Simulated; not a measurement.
# Ir3, r2SCAN: a self-consistent calculation at fixed positions

Program: an electronic-structure code (development build), plane waves with its own PAW datasets. The cell is a crystal's, with a point defect. It was generated, and needn't be a real material.

## Input

Lengths are in Å, energies in eV and positions fractional. Keys for the starting density, mixing and convergence are left out.

```yaml
crystal:
  lattice:
    - [4.131642, 2.407371, -0.003027]
    - [-1.35314, 2.365674, 0.003879]
    - [-0.005468, 0.003936, 4.289447]
  atoms:
    - { symbol: Ir, position: [0.195157, 0.578632, 0.246219] }
    - { symbol: Ir, position: [0.369384, 0.061583, 0.692885] }
    - { symbol: Ir, position: [0.872648, 0.554114, 0.793461] }
kpoints:
  mp_grid: { grid: [4, 7, 4], shift: [0.5, 0.5, 0.5] }
magnetization:
  spin_polarized: false
scf:
  occupations: { method: methfessel_paxton, width: 0.0309 }
  lower_state_search: "off"
hamiltonian:
  pseudopotentials: { kind: paw }
  xc: r2scan
basis:
  ecutwfc: 500
```

## Result

- Free energy: -35843.8387 eV per cell, -11947.9462 eV per atom (its zero depends on the PAW datasets)
- Energy extrapolated to zero smearing: -35843.8386 eV per cell
- Valence electrons: 51
- k-points at the start of the run: 56
- Spin: not polarised

Electrons near each atom are the smooth valence density's integral over a sphere (radii in Å: Ir 1.40). The spheres may overlap, only waves up to 11 Å⁻¹ are summed, and the values aren't ionic charges.

| Atom | Electrons |
|---|---|
| Ir 1 | 16.10 |
| Ir 2 | 16.09 |
| Ir 3 | 15.90 |

Long-wave Fourier components of the smooth valence density, as its integral over the cell times exp(-iG·r), in electrons:

| h k l | d, Å | Re | Im |
|---|---|---|---|
| 1 0 0 | 4.782 | 4.79 | -12.9 |
| 0 0 1 | 4.289 | -0.76 | 11.5 |
| 1 0 -1 | 3.195 | 14.5 | 7.65 |
| 1 0 1 | 3.191 | -5.33 | 1.35 |
| 0 1 0 | 2.725 | -7.96 | 3.83 |
| 2 0 0 | 2.391 | -6.54 | 10.3 |
| 1 1 0 | 2.376 | -12.4 | 0.97 |
| 1 -1 0 | 2.360 | -11.3 | -8.69 |
| 0 1 1 | 2.303 | -0.68 | 7.68 |
| 0 1 -1 | 2.297 | -7.89 | -4.32 |
| 0 0 2 | 2.145 | -16.8 | -1.17 |
| 2 0 -1 | 2.090 | 15.5 | -4.72 |
| 2 0 1 | 2.087 | -15.5 | 3.54 |
| 1 1 1 | 2.080 | 11.5 | -11.0 |

This state isn't known to be the ground state.
